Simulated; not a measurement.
# Zr2Te2Ge2, r2SCAN: a self-consistent calculation at fixed positions

Program: an electronic-structure code (development build), plane waves with its own PAW datasets. The cell is strained, with displaced atoms. It was generated, and needn't be a real material.

## Input

Lengths are in Å, energies in eV and positions fractional. Keys for the starting density, mixing and convergence are left out.

```yaml
crystal:
  lattice:
    - [3.869479, 0.008767, -0.017369]
    - [0.008767, 3.927112, -0.018123]
    - [-0.039001, -0.040694, 8.645143]
  atoms:
    - { symbol: Zr, position: [0.946819, 0.477743, 0.253466] }
    - { symbol: Zr, position: [0.479944, 0.027134, 0.743981] }
    - { symbol: Te, position: [0.967062, 0.554431, 0.635031] }
    - { symbol: Te, position: [0.472776, 0.97648, 0.343756] }
    - { symbol: Ge, position: [0.002999, 0.969282, 0.007854] }
    - { symbol: Ge, position: [0.458543, 0.480513, 0.007591] }
kpoints:
  mp_grid: { grid: [5, 5, 2], shift: [0.0, 0.5, 0.0] }
magnetization:
  spin_polarized: false
scf:
  occupations: { method: fermi_dirac }
  lower_state_search: "off"
hamiltonian:
  pseudopotentials: { kind: paw }
  xc: r2scan
basis:
  ecutwfc: 500
```

## Result

- Free energy: -30990.0338 eV per cell, -5165.0056 eV per atom (its zero depends on the PAW datasets)
- Energy extrapolated to zero smearing: -30990.0142 eV per cell
- Valence electrons: 84
- k-points at the start of the run: 26
- Spin: not polarised

Electrons near each atom are the smooth valence density's integral over a sphere (radii in Å: Zr 1.40, Te 1.40, Ge 1.40). The spheres may overlap, only waves up to 11 Å⁻¹ are summed, and the values aren't ionic charges.

| Atom | Electrons |
|---|---|
| Zr 1 | 10.06 |
| Zr 2 | 9.97 |
| Te 3 | 14.31 |
| Te 4 | 14.34 |
| Ge 5 | 13.02 |
| Ge 6 | 13.03 |

Long-wave Fourier components of the smooth valence density, as the integral over the cell of the density times exp(-iG·r), in electrons:

| h k l | d, Å | Re | Im |
|---|---|---|---|
| 0 0 1 | 8.645 | 7.84 | -2.50 |
| 0 0 2 | 4.322 | 0.37 | -3.29 |
| 0 1 0 | 3.927 | 0.35 | 3.94 |
| 1 0 0 | 3.869 | -0.04 | -1.07 |
| 0 1 -1 | 3.588 | 1.71 | 0.07 |
| 0 1 1 | 3.563 | -0.61 | -5.11 |
| 1 0 -1 | 3.544 | -0.47 | -6.47 |
| 1 0 1 | 3.520 | -0.71 | -0.24 |
| 0 1 -2 | 2.920 | -4.32 | -14.9 |
| 1 0 -2 | 2.896 | -0.08 | 13.3 |
| 0 1 2 | 2.893 | -0.56 | 17.8 |
| 0 0 3 | 2.881 | 35.9 | 0.62 |
| 1 0 2 | 2.870 | 5.77 | -19.9 |
| 1 1 0 | 2.762 | -9.25 | 1.30 |

This state isn't known to be the ground state.
